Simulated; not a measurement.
# Te2OsSc5, PBEsol: a self-consistent calculation at fixed positions

Program: an electronic-structure code (development build), plane waves with its own PAW datasets. The cell is a crystal's, with a point defect. It was generated, and needn't be a real material.

## Input

Lengths are in Å, energies in eV and positions fractional. Keys for the starting density, mixing and convergence are left out.

```yaml
crystal:
  lattice:
    - [7.589131, -0.012176, -0.004698]
    - [-3.805111, 6.612674, -0.000402]
    - [-0.00238, -0.001609, 3.849198]
  atoms:
    - { symbol: Te, position: [0.343579, 0.678133, 0.982109] }
    - { symbol: Te, position: [0.674319, 0.319232, 0.998932] }
    - { symbol: Os, position: [0.998364, 0.023683, 0.523864] }
    - { symbol: Sc, position: [0.617146, 0.997052, 0.462945] }
    - { symbol: Sc, position: [0.407084, 0.396387, 0.46317] }
    - { symbol: Sc, position: [0.977386, 0.589986, 0.519903] }
    - { symbol: Sc, position: [0.256576, 0.00345, 0.99959] }
    - { symbol: Sc, position: [0.738723, 0.729467, 0.98144] }
kpoints:
  mp_grid: { grid: [3, 3, 5], shift: [0.0, 0.5, 0.5] }
magnetization:
  spin_polarized: false
scf:
  occupations: { method: fermi_dirac }
  lower_state_search: "off"
hamiltonian:
  pseudopotentials: { kind: paw }
  xc: pbesol
basis:
  ecutwfc: 420
```

## Result

- Free energy: -35614.5044 eV per cell, -4451.8130 eV per atom (its zero depends on the PAW datasets)
- Energy extrapolated to zero smearing: -35614.3678 eV per cell
- Valence electrons: 103
- k-points at the start of the run: 23
- Spin: not polarised

Electrons near each atom are the smooth valence density's integral over a sphere (radii in Å: Te 1.40, Os 1.40, Sc 1.40). The spheres may overlap, only waves up to 11 Å⁻¹ are summed, and the values aren't ionic charges.

| Atom | Electrons |
|---|---|
| Te 1 | 14.28 |
| Te 2 | 14.31 |
| Os 3 | 14.60 |
| Sc 4 | 9.57 |
| Sc 5 | 9.49 |
| Sc 6 | 9.47 |
| Sc 7 | 9.63 |
| Sc 8 | 9.66 |

Long-wave Fourier components of the smooth valence density, as its integral over the cell times exp(-iG·r), in electrons:

| h k l | d, Å | Re | Im |
|---|---|---|---|
| 0 1 0 | 6.607 | 4.30 | 6.61 |
| 1 -1 0 | 6.590 | 3.06 | -7.19 |
| 1 0 0 | 6.572 | -6.61 | 3.46 |
| 0 0 1 | 3.849 | 4.22 | 1.39 |
| 1 -2 0 | 3.815 | 22.5 | 4.09 |
| 1 1 0 | 3.804 | 15.4 | 3.39 |
| 2 -1 0 | 3.795 | 14.7 | -9.60 |
| 0 1 -1 | 3.327 | -5.35 | 8.29 |
| 1 -1 -1 | 3.325 | -11.6 | -8.32 |
| 0 1 1 | 3.325 | -11.2 | 7.92 |
| 1 0 -1 | 3.324 | -17.2 | -5.50 |
| 1 -1 1 | 3.323 | -10.8 | -7.08 |
| 1 0 1 | 3.319 | -16.8 | 2.80 |
| 0 2 0 | 3.303 | 8.25 | -4.47 |

This state isn't known to be the ground state.
